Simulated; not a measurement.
# PdO, ωPBEh: a self-consistent calculation at fixed positions

Program: an electronic-structure code (development build), plane waves with its own PAW datasets. The cell is strained, with displaced atoms. It was generated, and needn't be a real material.

## Input

Lengths are in Å, energies in eV and positions fractional. Keys for the starting density, mixing and convergence are left out.

```yaml
crystal:
  lattice:
    - [3.054635, 0.031475, -0.019166]
    - [0.031475, 3.021435, 0.052728]
    - [-0.03322, 0.091395, 5.244135]
  atoms:
    - { symbol: Pd, position: [0.965183, 0.031903, 0.96559], spin: 1.0 }
    - { symbol: O, position: [0.488669, 0.498846, 0.503341] }
kpoints:
  mp_grid: { grid: [6, 6, 4], shift: [0, 0, 0] }
magnetization:
  spin_polarized: true
scf:
  occupations: { method: gaussian, width: 0.0313 }
hamiltonian:
  pseudopotentials: { kind: paw }
  xc: wpbeh
basis:
  ecutwfc: 420
```

## Result

- Free energy: -7533.7413 eV per cell, -3766.8707 eV per atom (its zero depends on the PAW datasets)
- Energy extrapolated to zero smearing: -7533.7412 eV per cell
- Valence electrons: 24
- k-points at the start of the run: 76
- Spin: collinear
- Total spin moment of the cell: about -1.0 μB

Electrons near each atom are the smooth valence density's integral over a sphere (radii in Å: Pd 1.40, O 0.95). The spheres may overlap, only waves up to 11 Å⁻¹ are summed, and the values aren't ionic charges. The spin moments are the program's own, from other spheres that don't overlap.

| Atom | Electrons | Spin moment, μB |
|---|---|---|
| Pd 1 | 16.80 | 0.57 |
| O 2 | 5.10 | -1.66 |

Long-wave Fourier components of the smooth valence density, as the integral over the cell of the density times exp(-iG·r), in electrons:

| h k l | d, Å | Re | Im |
|---|---|---|---|
| 0 0 1 | 5.241 | 9.61 | 3.42 |
| 1 0 0 | 3.054 | 7.22 | 2.25 |
| 0 1 0 | 3.020 | 7.12 | -2.35 |
| 0 1 1 | 2.657 | 14.3 | 0.11 |
| 1 0 -1 | 2.654 | 14.4 | 0.38 |
| 1 0 1 | 2.624 | 13.3 | 4.59 |
| 0 0 2 | 2.621 | 13.5 | 4.25 |
| 0 1 -1 | 2.578 | 13.1 | -4.02 |
| 1 1 0 | 2.170 | 11.7 | 0.41 |
| 1 -1 0 | 2.125 | 10.3 | 3.50 |
| 1 1 1 | 2.016 | 4.35 | 1.59 |
| 0 1 2 | 2.014 | 4.52 | 1.84 |
| 1 0 -2 | 2.002 | 4.65 | -1.94 |
| 1 1 -1 | 1.994 | 4.35 | -1.77 |

This state isn't known to be the ground state.
